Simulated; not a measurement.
# NdHg, a composed functional: a self-consistent calculation at fixed positions

Program: an electronic-structure code (development build), plane waves with its own PAW datasets. The cell is a known structure type with other elements put in, at an estimated volume. It was generated, and needn't be a real material.

## Input

Lengths are in Å, energies in eV and positions fractional. Keys for the starting density, mixing and convergence are left out.

```yaml
crystal:
  lattice:
    - [0.0, 3.013887, 3.013887]
    - [3.013887, 0.0, 3.013887]
    - [3.013887, 3.013887, 0.0]
  atoms:
    - { symbol: Nd, position: [0.0, 0.0, 0.0] }
    - { symbol: Hg, position: [0.5, 0.5, 0.5] }
kpoints:
  mp_grid: { grid: [3, 3, 3], shift: [0, 0, 0] }
magnetization:
  spin_polarized: false
scf:
  occupations: { method: fermi_dirac }
hamiltonian:
  pseudopotentials: { kind: paw }
  xc:
    exchange: pbe
    correlation: pbe
    exx: { coeff: 0.275, omega: 0.12 }
basis:
  ecutwfc: 420
```

## Result

The hybrid ran on the mesh above. Its free energy and density were then corrected to a 5×5×5 mesh, by adding the change that a PBE run showed between the two meshes.

- Free energy: -21147.6840 eV per cell, -10573.8420 eV per atom (its zero depends on the PAW datasets)
- Valence electrons: 34
- Spin: not polarised

Electrons near each atom are the smooth valence density's integral over a sphere (radii in Å: Nd 1.40, Hg 1.40). The spheres may overlap, only waves up to 11 Å⁻¹ are summed, and the values aren't ionic charges.

| Atom | Electrons |
|---|---|
| Nd 1 | 11.51 |
| Hg 2 | 18.81 |

Long-wave Fourier components of the smooth valence density, as the integral over the cell of the density times exp(-iG·r), in electrons:

| h k l | d, Å | Re | Im |
|---|---|---|---|
| 0 0 1 | 3.480 | -6.28 | 0.00 |
| 0 1 0 | 3.480 | -6.27 | 0.00 |
| 1 0 0 | 3.480 | -6.27 | 0.00 |
| 1 1 1 | 3.480 | -6.28 | 0.00 |
| 0 1 1 | 3.014 | 19.0 | 0.00 |
| 1 0 1 | 3.014 | 19.0 | 0.00 |
| 1 1 0 | 3.014 | 19.0 | 0.00 |
| 0 1 -1 | 2.131 | 12.3 | 0.00 |
| 1 0 -1 | 2.131 | 12.3 | 0.00 |
| 1 1 2 | 2.131 | 12.3 | 0.00 |
| 1 2 1 | 2.131 | 12.3 | 0.00 |
| 1 -1 0 | 2.131 | 12.3 | 0.00 |
| 2 1 1 | 2.131 | 12.3 | 0.00 |
| 0 1 2 | 1.817 | -4.06 | 0.00 |

A later search on this cell and these settings reached a lower state, so the state above isn't the ground state. Spin polarisation was switched off, and a magnetic state may lie much lower.
